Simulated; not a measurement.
# Hf4C2Se2, PBEsol with spin-orbit coupling: a self-consistent calculation at fixed positions

Program: an electronic-structure code (development build), plane waves with its own PAW datasets. The cell is a known structure type with other elements put in, at an estimated volume. It was generated, and needn't be a real material.

## Input

Lengths are in Å, energies in eV and positions fractional. Keys for the starting density, mixing and convergence are left out.

```yaml
crystal:
  lattice:
    - [1.786288, 3.093939, 0.0]
    - [-1.786288, 3.093939, 0.0]
    - [0.0, 0.0, 12.73966]
  atoms:
    - { symbol: Hf, position: [0.33333, 0.33334, 0.099] }
    - { symbol: Hf, position: [0.66666, 0.66667, 0.599] }
    - { symbol: Hf, position: [0.33333, 0.33334, 0.401] }
    - { symbol: Hf, position: [0.66667, 0.66667, 0.901] }
    - { symbol: C, position: [0.0, 0.0, 0.0] }
    - { symbol: C, position: [0.0, 0.0, 0.5] }
    - { symbol: Se, position: [0.66667, 0.66666, 0.25] }
    - { symbol: Se, position: [0.33334, 0.33333, 0.75] }
kpoints:
  mp_grid: { grid: [6, 6, 2], shift: [0.0, 0.0, 0.5] }
magnetization:
  noncollinear: true
  spin_orbit: true
scf:
  occupations: { method: fermi_dirac }
hamiltonian:
  pseudopotentials: { kind: paw_fr }
  xc: pbesol
basis:
  ecutwfc: 420
```

## Result

- Free energy: -73815.7638 eV per cell, -9226.9705 eV per atom (its zero depends on the PAW datasets)
- Energy extrapolated to zero smearing: -73815.7400 eV per cell
- Valence electrons: 144
- k-points at the start of the run: 7
- Spin: spinor wavefunctions, with every site's spin moment under 0.01 μB

Electrons near each atom are the smooth valence density's integral over a sphere (radii in Å: Hf 1.40, C 1.06, Se 1.40). The spheres may overlap, only waves up to 11 Å⁻¹ are summed, and the values aren't ionic charges.

| Atom | Electrons |
|---|---|
| Hf 1 | 23.93 |
| Hf 2 | 23.93 |
| Hf 3 | 23.93 |
| Hf 4 | 23.93 |
| C 5 | 3.69 |
| C 6 | 3.69 |
| Se 7 | 15.23 |
| Se 8 | 15.23 |

Long-wave Fourier components of the smooth valence density, as its integral over the cell times exp(-iG·r), in electrons:

| h k l | d, Å | Re | Im |
|---|---|---|---|
| 0 0 2 | 6.370 | 8.33 | 0.00 |
| 0 0 4 | 3.185 | -29.4 | 0.00 |
| 0 1 0 | 3.094 | -41.5 | 0.00 |
| 1 0 0 | 3.094 | -41.5 | 0.00 |
| 1 1 0 | 3.094 | -41.5 | 0.00 |
| 0 1 1 | 3.006 | -16.2 | 0.00 |
| 0 1 -1 | 3.006 | 16.2 | 0.00 |
| 1 0 1 | 3.006 | -16.2 | 0.00 |
| 1 0 -1 | 3.006 | 16.2 | 0.00 |
| 1 1 1 | 3.006 | 16.2 | 0.00 |
| 1 1 -1 | 3.006 | -16.2 | 0.00 |
| 0 1 2 | 2.783 | 4.06 | 0.00 |
| 0 1 -2 | 2.783 | 4.06 | 0.00 |
| 1 0 2 | 2.783 | 4.06 | 0.00 |

This state isn't known to be the ground state.
